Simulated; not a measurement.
# Pb2Ga2S4, PBE0: a self-consistent calculation at fixed positions

Program: an electronic-structure code (development build), plane waves with its own PAW datasets. The cell is a known structure type with other elements put in, then strained and with its atoms displaced. It was generated, and needn't be a real material.

## Input

Lengths are in Å, energies in eV and positions fractional. Keys for the starting density, mixing and convergence are left out.

```yaml
crystal:
  lattice:
    - [-0.091932, 5.792769, 0.003398]
    - [5.785894, -0.091932, -0.048098]
    - [2.894171, 2.847085, -5.830668]
  atoms:
    - { symbol: Pb, position: [0.025631, 0.007489, 0.008696] }
    - { symbol: Pb, position: [0.816247, 0.279114, 0.458643] }
    - { symbol: Ga, position: [0.511227, 0.495954, 0.009003] }
    - { symbol: Ga, position: [0.25801, 0.742826, 0.497756] }
    - { symbol: S, position: [0.392699, 0.362367, 0.741404] }
    - { symbol: S, position: [0.652419, 0.154836, 0.235807] }
    - { symbol: S, position: [0.879191, 0.90929, 0.74854] }
    - { symbol: S, position: [0.131226, 0.632557, 0.233894] }
kpoints:
  mp_grid: { grid: [2, 2, 2], shift: [0, 0, 0] }
magnetization:
  spin_polarized: false
scf:
  occupations: { method: fermi_dirac, width: 0.0964 }
hamiltonian:
  pseudopotentials: { kind: paw }
  xc: pbe0
basis:
  ecutwfc: 420
```

## Result

The hybrid ran on the mesh above. Its free energy and density were then corrected to a 4×4×3 mesh, by adding the change that a PBE run showed between the two meshes.

- Free energy: -34988.2074 eV per cell, -4373.5259 eV per atom (its zero depends on the PAW datasets)
- Valence electrons: 78
- k-points at the start of the run: 8
- Spin: not polarised

Electrons near each atom are the smooth valence density's integral over a sphere (radii in Å: Pb 1.40, Ga 1.40, S 1.32). The spheres may overlap, only waves up to 11 Å⁻¹ are summed, and the values aren't ionic charges.

| Atom | Electrons |
|---|---|
| Pb 1 | 12.29 |
| Pb 2 | 12.41 |
| Ga 3 | 11.80 |
| Ga 4 | 11.80 |
| S 5 | 5.43 |
| S 6 | 5.47 |
| S 7 | 5.40 |
| S 8 | 5.73 |

Long-wave Fourier components of the smooth valence density, as its integral over the cell times exp(-iG·r), in electrons:

| h k l | d, Å | Re | Im |
|---|---|---|---|
| 0 0 1 | 5.808 | 0.93 | -4.31 |
| 0 1 1 | 5.211 | 0.20 | 0.55 |
| 1 0 0 | 5.184 | 3.71 | -1.45 |
| 1 0 1 | 5.181 | -1.33 | -1.10 |
| 0 1 0 | 5.143 | -2.30 | -1.80 |
| 1 -1 0 | 4.158 | -0.05 | 1.02 |
| 1 1 1 | 4.029 | -0.04 | -0.60 |
| 1 -1 -1 | 3.401 | 34.2 | -18.5 |
| 1 -1 1 | 3.361 | 34.6 | 9.16 |
| 1 1 2 | 3.327 | 34.3 | -17.0 |
| 1 1 0 | 3.293 | 35.9 | 5.46 |
| 0 1 2 | 3.242 | 0.13 | 2.55 |
| 1 0 -1 | 3.220 | -5.65 | 3.04 |
| 1 0 2 | 3.217 | -2.79 | -2.25 |

This state isn't known to be the ground state.
